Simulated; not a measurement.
# Pb4F4H4Br4, r2SCAN: a self-consistent calculation at fixed positions

Program: an electronic-structure code (development build), plane waves with its own PAW datasets. The cell is a known structure type with other elements put in, then strained and with its atoms displaced. It was generated, and needn't be a real material.

## Input

Lengths are in Å, energies in eV and positions fractional. Keys for the starting density, mixing and convergence are left out.

```yaml
crystal:
  lattice:
    - [7.442239, -0.10434, -0.183656]
    - [-0.05615, 4.153607, -0.007565]
    - [-0.24581, -0.018815, 10.204405]
  atoms:
    - { symbol: Pb, position: [0.810698, 0.25943, 0.578974] }
    - { symbol: Pb, position: [0.673382, 0.751468, 0.078604] }
    - { symbol: Pb, position: [0.313403, 0.256934, 0.92096] }
    - { symbol: Pb, position: [0.187492, 0.743878, 0.418708] }
    - { symbol: F, position: [0.878423, 0.754579, 0.470614] }
    - { symbol: F, position: [0.619485, 0.25769, 0.976473] }
    - { symbol: F, position: [0.380406, 0.748134, 0.026654] }
    - { symbol: F, position: [0.114699, 0.249131, 0.521072] }
    - { symbol: H, position: [0.757695, 0.759837, 0.414586] }
    - { symbol: H, position: [0.741345, 0.248388, 0.908783] }
    - { symbol: H, position: [0.267684, 0.748471, 0.090879] }
    - { symbol: H, position: [0.241238, 0.263371, 0.589591] }
    - { symbol: Br, position: [0.550102, 0.245441, 0.321027] }
    - { symbol: Br, position: [0.948069, 0.754421, 0.82376] }
    - { symbol: Br, position: [0.047892, 0.247569, 0.182696] }
    - { symbol: Br, position: [0.449118, 0.755368, 0.679674] }
kpoints:
  mp_grid: { grid: [3, 4, 2], shift: [0.0, 0.0, 0.0] }
magnetization:
  spin_polarized: false
scf:
  occupations: { method: methfessel_paxton, width: 0.0152 }
  lower_state_search: "off"
hamiltonian:
  pseudopotentials: { kind: paw }
  xc: r2scan
basis:
  ecutwfc: 500
```

## Result

- Free energy: -62153.8576 eV per cell, -3884.6161 eV per atom (its zero depends on the PAW datasets)
- Energy extrapolated to zero smearing: -62153.8577 eV per cell
- Valence electrons: 116
- k-points at the start of the run: 14
- Spin: not polarised

Electrons near each atom are the smooth valence density's integral over a sphere (radii in Å: Pb 1.40, F 0.96, H 0.66, Br 1.40). The spheres may overlap, only waves up to 11 Å⁻¹ are summed, and the values aren't ionic charges.

| Atom | Electrons |
|---|---|
| Pb 1 | 11.86 |
| Pb 2 | 11.92 |
| Pb 3 | 11.90 |
| Pb 4 | 11.86 |
| F 5 | 6.83 |
| F 6 | 6.79 |
| F 7 | 6.84 |
| F 8 | 6.79 |
| H 9 | 0.81 |
| H 10 | 0.61 |
| H 11 | 0.72 |
| H 12 | 0.64 |
| Br 13 | 6.04 |
| Br 14 | 6.02 |
| Br 15 | 6.04 |
| Br 16 | 6.02 |

Long-wave Fourier components of the smooth valence density, as its integral over the cell times exp(-iG·r), in electrons:

| h k l | d, Å | Re | Im |
|---|---|---|---|
| 0 0 1 | 10.195 | 0.11 | -0.66 |
| 1 0 0 | 7.434 | -1.12 | -0.06 |
| 1 0 -1 | 6.151 | -25.7 | -0.49 |
| 1 0 1 | 5.872 | -26.2 | -0.40 |
| 0 0 2 | 5.098 | 35.4 | 0.85 |
| 1 0 -2 | 4.303 | -18.9 | -1.25 |
| 0 1 0 | 4.152 | -0.95 | -0.10 |
| 1 0 2 | 4.112 | 17.2 | 1.75 |
| 0 1 -1 | 3.852 | -7.81 | 0.63 |
| 0 1 1 | 3.839 | 7.71 | -0.07 |
| 2 0 0 | 3.717 | -12.1 | -0.83 |
| 1 -1 0 | 3.669 | -0.33 | 1.12 |
| 1 1 0 | 3.583 | 0.56 | -0.47 |
| 2 0 -1 | 3.548 | 17.2 | 0.16 |

This state isn't known to be the ground state.
